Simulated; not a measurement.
# Nd4Co7Rh, PBE: a self-consistent calculation at fixed positions

Program: an electronic-structure code (development build), plane waves with its own PAW datasets. The cell is a crystal's, with a point defect. It was generated, and needn't be a real material.

## Input

Lengths are in Å, energies in eV and positions fractional. Keys for the starting density, mixing and convergence are left out.

```yaml
crystal:
  lattice:
    - [-3.617135, 0.047982, 3.614296]
    - [3.693199, 0.016303, 3.690361]
    - [-0.03168, 7.338502, 0.064285]
  atoms:
    - { symbol: Nd, position: [0.996212, 0.008861, 0.986789] }
    - { symbol: Nd, position: [0.516449, 0.505776, 0.499161] }
    - { symbol: Nd, position: [0.984859, 0.483814, 0.239289] }
    - { symbol: Nd, position: [0.502595, 0.994638, 0.732652] }
    - { symbol: Co, position: [0.997733, 0.25255, 0.614731] }
    - { symbol: Rh, position: [0.495826, 0.732612, 0.128178] }
    - { symbol: Co, position: [0.241828, 0.505609, 0.86526] }
    - { symbol: Co, position: [0.769182, 0.994986, 0.385726] }
    - { symbol: Co, position: [0.238709, 0.019635, 0.37899] }
    - { symbol: Co, position: [0.757805, 0.50575, 0.878889] }
    - { symbol: Co, position: [0.989356, 0.753143, 0.629656] }
    - { symbol: Co, position: [0.516665, 0.237784, 0.130639] }
kpoints:
  mp_grid: { grid: [4, 4, 3], shift: [0.5, 0.5, 0.5] }
magnetization:
  spin_polarized: false
scf:
  occupations: { method: fermi_dirac }
  lower_state_search: "off"
hamiltonian:
  pseudopotentials: { kind: paw }
  xc: pbe
basis:
  ecutwfc: 420
```

## Result

- Free energy: -71607.1011 eV per cell, -5967.2584 eV per atom (its zero depends on the PAW datasets)
- Energy extrapolated to zero smearing: -71606.1313 eV per cell
- Valence electrons: 192
- k-points at the start of the run: 24
- Spin: not polarised

Electrons near each atom are the smooth valence density's integral over a sphere (radii in Å: Nd 1.40, Co 1.39, Rh 1.40). The spheres may overlap, only waves up to 11 Å⁻¹ are summed, and the values aren't ionic charges.

| Atom | Electrons |
|---|---|
| Nd 1 | 11.73 |
| Nd 2 | 11.76 |
| Nd 3 | 11.77 |
| Nd 4 | 11.76 |
| Co 5 | 16.75 |
| Rh 6 | 16.35 |
| Co 7 | 16.66 |
| Co 8 | 16.75 |
| Co 9 | 16.70 |
| Co 10 | 16.74 |
| Co 11 | 16.75 |
| Co 12 | 16.68 |

Long-wave Fourier components of the smooth valence density, as its integral over the cell times exp(-iG·r), in electrons:

| h k l | d, Å | Re | Im |
|---|---|---|---|
| 0 0 1 | 7.337 | -3.33 | 1.64 |
| 0 1 0 | 5.221 | -0.43 | -2.09 |
| 1 0 0 | 5.113 | 5.33 | 4.91 |
| 0 1 1 | 4.267 | -29.8 | -19.7 |
| 0 1 -1 | 4.241 | -20.0 | 21.8 |
| 1 0 1 | 4.232 | -19.8 | 21.7 |
| 1 0 -1 | 4.159 | -22.0 | -22.1 |
| 0 0 2 | 3.669 | 1.19 | -0.09 |
| 1 -1 0 | 3.655 | 2.66 | -0.59 |
| 1 1 0 | 3.651 | 0.56 | -1.62 |
| 1 1 1 | 3.292 | -1.22 | -1.11 |
| 1 -1 1 | 3.283 | -7.26 | -3.85 |
| 1 -1 -1 | 3.260 | -3.57 | -0.23 |
| 1 1 -1 | 3.246 | 2.76 | 4.18 |

This state isn't known to be the ground state.
